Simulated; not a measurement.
# Re, r2SCAN: a self-consistent calculation at fixed positions

Program: an electronic-structure code (development build), plane waves with its own PAW datasets. The system is an isolated atom, molecule or cluster in a periodic box.

## Input

Lengths are in Å, energies in eV and positions fractional. Keys for the starting density, mixing and convergence are left out.

```yaml
crystal:
  lattice:
    - [10.680268, 0.0, 0.0]
    - [0.0, 11.240493, 0.0]
    - [0.0, 0.0, 11.388304]
  atoms:
    - { symbol: Re, position: [0.5, 0.5, 0.5], spin: 5.0 }
kpoints:
  mp_grid: { grid: [1, 1, 1], shift: [0.0, 0.0, 0.0] }
magnetization:
  spin_polarized: true
scf:
  occupations: { method: fermi_dirac }
hamiltonian:
  pseudopotentials: { kind: paw }
  xc: r2scan
basis:
  ecutwfc: 500
```

## Result

- Free energy: -10873.2725 eV per cell, -10873.2725 eV per atom (its zero depends on the PAW datasets)
- Energy extrapolated to zero smearing: -10873.2724 eV per cell
- Valence electrons: 15
- k-points at the start of the run: 1
- Spin: collinear
- Total spin moment of the cell: about 5.0 μB

Electrons near each atom are the smooth valence density's integral over a sphere (radii in Å: Re 1.40). The spheres may overlap, only waves up to 11 Å⁻¹ are summed, and the values aren't ionic charges. The spin moments are the program's own, from other spheres that don't overlap.

| Atom | Electrons | Spin moment, μB |
|---|---|---|
| Re 1 | 12.92 | 5.00 |

Long-wave Fourier components of the smooth valence density, as its integral over the cell times exp(-iG·r), in electrons:

| h k l | d, Å | Re | Im |
|---|---|---|---|
| 0 0 1 | 11.388 | -14.2 | 0.00 |
| 0 1 0 | 11.241 | -14.2 | 0.00 |
| 1 0 0 | 10.680 | -14.1 | 0.00 |
| 0 1 1 | 8.000 | 13.5 | 0.00 |
| 0 1 -1 | 8.000 | 13.5 | 0.00 |
| 1 0 1 | 7.790 | 13.5 | 0.00 |
| 1 0 -1 | 7.790 | 13.5 | 0.00 |
| 1 1 0 | 7.743 | 13.4 | 0.00 |
| 1 -1 0 | 7.743 | 13.4 | 0.00 |
| 1 1 1 | 6.403 | -12.8 | 0.00 |
| 1 1 -1 | 6.403 | -12.8 | 0.00 |
| 1 -1 1 | 6.403 | -12.8 | 0.00 |
| 1 -1 -1 | 6.403 | -12.8 | 0.00 |
| 0 0 2 | 5.694 | 12.3 | 0.00 |

This state isn't known to be the ground state.
